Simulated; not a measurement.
# CaAu2Bi2, a composed functional: a self-consistent calculation at fixed positions

Program: an electronic-structure code (development build), plane waves with its own PAW datasets. The cell is a known structure type with other elements put in, at an estimated volume. It was generated, and needn't be a real material.

## Input

Lengths are in Å, energies in eV and positions fractional. Keys for the starting density, mixing and convergence are left out.

```yaml
crystal:
  lattice:
    - [0.0, 4.869524, 0.0]
    - [4.869524, 0.0, 0.0]
    - [2.434762, 2.434762, -5.622487]
  atoms:
    - { symbol: Ca, position: [0.0, 0.0, 0.0] }
    - { symbol: Au, position: [0.75, 0.25, 0.5] }
    - { symbol: Au, position: [0.25, 0.75, 0.5] }
    - { symbol: Bi, position: [0.379, 0.379, 0.242] }
    - { symbol: Bi, position: [0.621, 0.621, 0.758] }
kpoints:
  mp_grid: { grid: [3, 3, 2], shift: [0, 0, 0] }
magnetization:
  spin_polarized: false
scf:
  occupations: { method: gaussian, width: 0.1401 }
hamiltonian:
  pseudopotentials: { kind: paw }
  xc:
    exchange: pbe
    correlation: pbe
    exx: { coeff: 0.224, omega: 0.221 }
basis:
  ecutwfc: 420
```

## Result

The hybrid ran on the mesh above. Its free energy and density were then corrected to a 4×4×3 mesh, by adding the change that a PBE run showed between the two meshes.

- Free energy: -52921.9682 eV per cell, -10584.3936 eV per atom (its zero depends on the PAW datasets)
- Valence electrons: 78
- k-points at the start of the run: 8
- Spin: not polarised

Electrons near each atom are the smooth valence density's integral over a sphere (radii in Å: Ca 1.40, Au 1.40, Bi 1.40). The spheres may overlap, only waves up to 11 Å⁻¹ are summed, and the values aren't ionic charges.

| Atom | Electrons |
|---|---|
| Ca 1 | 8.24 |
| Au 2 | 17.89 |
| Au 3 | 17.89 |
| Bi 4 | 12.99 |
| Bi 5 | 12.99 |

Long-wave Fourier components of the smooth valence density, as its integral over the cell times exp(-iG·r), in electrons:

| h k l | d, Å | Re | Im |
|---|---|---|---|
| 0 0 1 | 5.622 | -23.7 | 0.00 |
| 0 1 0 | 4.468 | -8.68 | 0.00 |
| 1 0 0 | 4.468 | -8.68 | 0.00 |
| 0 1 1 | 4.468 | -8.67 | 0.00 |
| 1 0 1 | 4.468 | -8.67 | 0.00 |
| 1 1 1 | 3.443 | -2.11 | 0.00 |
| 1 -1 0 | 3.443 | -2.11 | 0.00 |
| 0 1 -1 | 2.970 | 15.6 | 0.00 |
| 1 0 -1 | 2.970 | 15.6 | 0.00 |
| 0 1 2 | 2.970 | 15.6 | 0.00 |
| 1 0 2 | 2.970 | 15.6 | 0.00 |
| 1 1 0 | 2.936 | 29.2 | 0.00 |
| 1 1 2 | 2.936 | 29.3 | 0.00 |
| 1 -1 1 | 2.936 | 29.2 | 0.00 |

This state isn't known to be the ground state.
